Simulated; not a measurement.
# S2MoAg, PBE +U with spin-orbit coupling: a self-consistent calculation at fixed positions

Program: an electronic-structure code (development build), plane waves with its own PAW datasets. The cell is a known structure type with other elements put in, at an estimated volume. It was generated, and needn't be a real material.

## Input

Lengths are in Å, energies in eV and positions fractional. Keys for the starting density, mixing and convergence are left out.

```yaml
crystal:
  lattice:
    - [1.82684, 3.164179, 0.0]
    - [-1.82684, 3.164179, 0.0]
    - [-1.82684, 1.054723, 6.581227]
  atoms:
    - { symbol: S, position: [0.26, 0.48, 0.78] }
    - { symbol: Mo, position: [0.86, 0.28, 0.58], spin: 2, spin_axis: [-0.26434, 0.15261, 0.95228] }
    - { symbol: S, position: [0.13, 0.74, 0.39] }
    - { symbol: Ag, position: [0.0, 0.0, 0.0] }
kpoints:
  mp_grid: { grid: [6, 6, 3], shift: [0.0, 0.0, 0.5] }
magnetization:
  noncollinear: true
  spin_orbit: true
scf:
  occupations: { method: fermi_dirac }
hamiltonian:
  pseudopotentials: { kind: paw_fr }
  xc: pbe
  hubbard:
    projectors: all-electron-ortho-atomic
    sites: [{ species: Mo, l: d, u_eff: 0.82 }]
basis:
  ecutwfc: 420
```

## Result

- Free energy: -14353.7443 eV per cell, -3588.4361 eV per atom (its zero depends on the PAW datasets)
- Energy extrapolated to zero smearing: -14353.7205 eV per cell
- Valence electrons: 45
- k-points at the start of the run: 108
- Spin: spinor wavefunctions, with every site's spin moment under 0.01 μB

Electrons near each atom are the smooth valence density's integral over a sphere (radii in Å: S 1.32, Mo 1.40, Ag 1.40). The spheres may overlap, only waves up to 11 Å⁻¹ are summed, and the values aren't ionic charges.

| Atom | Electrons |
|---|---|
| S 1 | 5.60 |
| Mo 2 | 12.76 |
| S 3 | 5.51 |
| Ag 4 | 18.12 |

Eigenvalues of the Hubbard occupation matrices (spin and orbital together):

- Mo 2 4d: 0.40 0.40 0.41 0.41 0.52 0.52 0.56 0.56 0.76 0.76

Long-wave Fourier components of the smooth valence density, as its integral over the cell times exp(-iG·r), in electrons:

| h k l | d, Å | Re | Im |
|---|---|---|---|
| 0 0 1 | 6.581 | 3.67 | 7.55 |
| 0 0 2 | 3.291 | 15.7 | -3.04 |
| 0 1 1 | 3.124 | 19.9 | 1.39 |
| 1 0 0 | 3.124 | 19.9 | 1.39 |
| 1 1 0 | 3.124 | 19.9 | -1.39 |
| 0 1 0 | 3.013 | 8.44 | -5.34 |
| 1 0 -1 | 3.013 | 8.44 | -5.34 |
| 1 1 1 | 3.013 | 8.44 | 5.34 |
| 1 1 -1 | 2.664 | 5.20 | 2.70 |
| 0 1 2 | 2.664 | 5.20 | -2.70 |
| 1 0 1 | 2.664 | 5.20 | -2.70 |
| 0 1 -1 | 2.469 | 7.31 | 5.98 |
| 1 0 -2 | 2.469 | 7.31 | 5.98 |
| 1 1 2 | 2.469 | 7.31 | -5.98 |

This state isn't known to be the ground state.
